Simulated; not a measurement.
# Nb2Ge2Sm2, a composed functional: a self-consistent calculation at fixed positions

Program: an electronic-structure code (development build), plane waves with its own PAW datasets. The cell is a known structure type with other elements put in, then strained and with its atoms displaced. It was generated, and needn't be a real material.

## Input

Lengths are in Å, energies in eV and positions fractional. Keys for the starting density, mixing and convergence are left out.

```yaml
crystal:
  lattice:
    - [-0.093128, 4.01861, 0.102835]
    - [3.98906, -0.093128, -0.105895]
    - [2.14919, 1.767332, -7.56718]
  atoms:
    - { symbol: Nb, position: [0.506243, 0.007121, 0.005298] }
    - { symbol: Nb, position: [0.989149, 0.500674, 0.009068] }
    - { symbol: Ge, position: [0.129155, 0.132022, 0.729094] }
    - { symbol: Ge, position: [0.88184, 0.866698, 0.271242] }
    - { symbol: Sm, position: [0.318744, 0.316306, 0.348394] }
    - { symbol: Sm, position: [0.672242, 0.667467, 0.643765] }
kpoints:
  mp_grid: { grid: [5, 5, 3], shift: [0.5, 0.0, 0.0] }
magnetization:
  spin_polarized: false
scf:
  occupations: { method: methfessel_paxton, width: 0.2671 }
  lower_state_search: "off"
hamiltonian:
  pseudopotentials: { kind: paw }
  xc: { exchange: { rpbe: 0.59, b88: 0.41 }, correlation: pbe }
basis:
  ecutwfc: 420
```

## Result

- Free energy: -34247.0421 eV per cell, -5707.8403 eV per atom (its zero depends on the PAW datasets)
- Energy extrapolated to zero smearing: -34246.9562 eV per cell
- Valence electrons: 86
- k-points at the start of the run: 38
- Spin: not polarised

Electrons near each atom are the smooth valence density's integral over a sphere (radii in Å: Nb 1.40, Ge 1.40, Sm 1.40). The spheres may overlap, only waves up to 11 Å⁻¹ are summed, and the values aren't ionic charges.

| Atom | Electrons |
|---|---|
| Nb 1 | 11.40 |
| Nb 2 | 11.42 |
| Ge 3 | 13.20 |
| Ge 4 | 13.29 |
| Sm 5 | 13.87 |
| Sm 6 | 13.83 |

Long-wave Fourier components of the smooth valence density, as its integral over the cell times exp(-iG·r), in electrons:

| h k l | d, Å | Re | Im |
|---|---|---|---|
| 0 0 1 | 7.551 | 2.66 | -1.47 |
| 1 0 0 | 3.926 | 6.19 | 0.12 |
| 0 1 1 | 3.900 | 4.70 | -0.83 |
| 1 0 1 | 3.830 | 3.53 | -0.25 |
| 0 1 0 | 3.802 | 5.11 | -0.79 |
| 0 0 2 | 3.775 | -10.3 | -1.80 |
| 1 0 -1 | 3.216 | 2.09 | 1.58 |
| 0 1 2 | 3.204 | 0.94 | 1.85 |
| 1 0 2 | 3.064 | 0.20 | 2.43 |
| 0 1 -1 | 3.048 | 1.14 | -0.07 |
| 1 -1 0 | 2.891 | 22.6 | -1.62 |
| 1 -1 -1 | 2.768 | -23.3 | -0.53 |
| 1 1 1 | 2.765 | 21.9 | 1.73 |
| 1 -1 1 | 2.636 | -23.9 | 0.18 |

This state isn't known to be the ground state.
